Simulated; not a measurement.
# Rh4Sr2B4, PBE: a self-consistent calculation at fixed positions

Program: an electronic-structure code (development build), plane waves with its own PAW datasets. The cell is strained, with displaced atoms. It was generated, and needn't be a real material.

## Input

Lengths are in Å, energies in eV and positions fractional. Keys for the starting density, mixing and convergence are left out.

```yaml
crystal:
  lattice:
    - [-0.027817, 4.569576, 2.937234]
    - [0.011804, -4.541146, 2.892617]
    - [5.234482, -0.036708, -2.929192]
  atoms:
    - { symbol: Rh, position: [0.356425, 0.363473, 0.710029] }
    - { symbol: Rh, position: [0.634164, 0.625363, 0.256367] }
    - { symbol: Rh, position: [0.400252, 0.903541, 0.782776] }
    - { symbol: Rh, position: [0.116987, 0.611126, 0.23886] }
    - { symbol: Sr, position: [0.984038, 0.98879, 0.975588] }
    - { symbol: Sr, position: [0.741058, 0.266338, 0.4871] }
    - { symbol: B, position: [0.339718, 0.664276, 0.006006] }
    - { symbol: B, position: [0.67785, 0.319303, 0.996396] }
    - { symbol: B, position: [0.430504, 0.589663, 0.515652] }
    - { symbol: B, position: [0.071095, 0.90752, 0.507773] }
kpoints:
  mp_grid: { grid: [4, 4, 4], shift: [0.5, 0.5, 0.5] }
magnetization:
  spin_polarized: false
scf:
  occupations: { method: gaussian, width: 0.0197 }
  lower_state_search: "off"
hamiltonian:
  pseudopotentials: { kind: paw }
  xc: pbe
basis:
  ecutwfc: 420
```

## Result

- Free energy: -33327.7591 eV per cell, -3332.7759 eV per atom (its zero depends on the PAW datasets)
- Energy extrapolated to zero smearing: -33327.7589 eV per cell
- Valence electrons: 100
- k-points at the start of the run: 32
- Spin: not polarised

Electrons near each atom are the smooth valence density's integral over a sphere (radii in Å: Rh 1.40, Sr 1.40, B 1.15). The spheres may overlap, only waves up to 11 Å⁻¹ are summed, and the values aren't ionic charges.

| Atom | Electrons |
|---|---|
| Rh 1 | 16.93 |
| Rh 2 | 16.91 |
| Rh 3 | 17.00 |
| Rh 4 | 16.86 |
| Sr 5 | 8.22 |
| Sr 6 | 8.22 |
| B 7 | 3.18 |
| B 8 | 3.35 |
| B 9 | 3.32 |
| B 10 | 3.21 |

Long-wave Fourier components of the smooth valence density, as its integral over the cell times exp(-iG·r), in electrons:

| h k l | d, Å | Re | Im |
|---|---|---|---|
| 0 0 1 | 5.226 | -0.25 | 0.09 |
| 1 -1 0 | 4.555 | 0.01 | -0.58 |
| 1 0 -1 | 4.476 | -13.9 | 15.0 |
| 1 0 0 | 4.445 | -14.2 | -11.9 |
| 0 1 0 | 4.428 | -13.7 | 11.8 |
| 0 1 -1 | 4.428 | -10.6 | -14.2 |
| 1 -1 -1 | 3.449 | 0.82 | -0.16 |
| 1 -1 1 | 3.419 | -0.34 | 2.34 |
| 1 1 -1 | 2.915 | 0.15 | 0.25 |
| 1 0 -2 | 2.858 | 19.3 | 15.9 |
| 0 1 1 | 2.837 | 21.8 | 23.8 |
| 0 1 -2 | 2.837 | 20.3 | -23.4 |
| 1 0 1 | 2.833 | 18.6 | -17.1 |
| 2 -1 -1 | 2.624 | -7.79 | -5.85 |

This state isn't known to be the ground state.
